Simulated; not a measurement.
# ReAg2Cl6, BLYP: a self-consistent calculation at fixed positions

Program: an electronic-structure code (development build), plane waves with its own PAW datasets. The cell is a slab in vacuum. It was generated, and needn't be a real material.

## Input

Lengths are in Å, energies in eV and positions fractional. Keys for the starting density, mixing and convergence are left out.

```yaml
crystal:
  lattice:
    - [6.673453, 0.0, 0.0]
    - [-3.361268, 6.010803, 0.0]
    - [0.0, 0.0, 20.71181279]
  atoms:
    - { symbol: Re, position: [0.336432, 0.66365, 0.49646498] }
    - { symbol: Ag, position: [0.671509, 0.34141, 0.41827549] }
    - { symbol: Ag, position: [0.979492, 0.948815, 0.57010054] }
    - { symbol: Cl, position: [0.074585, 0.356718, 0.42980066] }
    - { symbol: Cl, position: [0.097231, 0.516594, 0.58960618] }
    - { symbol: Cl, position: [0.537444, 0.435942, 0.5348197] }
    - { symbol: Cl, position: [0.597133, 0.970264, 0.55931945] }
    - { symbol: Cl, position: [0.596921, 0.786272, 0.41039382] }
    - { symbol: Cl, position: [0.151404, 0.862554, 0.46245908] }
kpoints:
  mp_grid: { grid: [3, 3, 1], shift: [0.0, 0.0, 0.0] }
magnetization:
  spin_polarized: false
scf:
  occupations: { method: methfessel_paxton, width: 0.0138 }
  lower_state_search: "off"
hamiltonian:
  pseudopotentials: { kind: paw }
  xc: blyp
efield:
  axis: 3
  dipole_correction: true
basis:
  ecutwfc: 420
```

## Result

- Free energy: -32615.5260 eV per cell, -3623.9473 eV per atom (its zero depends on the PAW datasets)
- Energy extrapolated to zero smearing: -32615.5257 eV per cell
- Valence electrons: 95
- k-points at the start of the run: 5
- Spin: not polarised

Electrons near each atom are the smooth valence density's integral over a sphere (radii in Å: Re 1.40, Ag 1.40, Cl 1.28). The spheres may overlap, only waves up to 11 Å⁻¹ are summed, and the values aren't ionic charges.

| Atom | Electrons |
|---|---|
| Re 1 | 13.46 |
| Ag 2 | 17.74 |
| Ag 3 | 17.74 |
| Cl 4 | 6.20 |
| Cl 5 | 6.17 |
| Cl 6 | 6.13 |
| Cl 7 | 6.22 |
| Cl 8 | 6.20 |
| Cl 9 | 6.21 |

Long-wave Fourier components of the smooth valence density, as its integral over the cell times exp(-iG·r), in electrons:

| h k l | d, Å | Re | Im |
|---|---|---|---|
| 0 0 1 | 20.712 | -85.9 | -2.08 |
| 0 0 2 | 10.356 | 61.7 | 2.97 |
| 0 0 3 | 6.904 | -30.1 | -2.06 |
| 0 1 0 | 6.011 | -3.75 | 6.92 |
| 1 -1 0 | 5.845 | -2.33 | 2.15 |
| 1 0 0 | 5.825 | 0.38 | 3.62 |
| 0 1 1 | 5.773 | -3.66 | 1.70 |
| 0 1 -1 | 5.773 | 10.3 | -16.4 |
| 1 -1 1 | 5.625 | -1.80 | 5.18 |
| 1 -1 -1 | 5.625 | 5.78 | -9.80 |
| 1 0 1 | 5.607 | 6.07 | 8.34 |
| 1 0 -1 | 5.607 | -5.58 | -11.8 |
| 0 1 2 | 5.199 | 9.69 | -7.46 |
| 0 1 -2 | 5.199 | -14.3 | 24.7 |

This state isn't known to be the ground state.
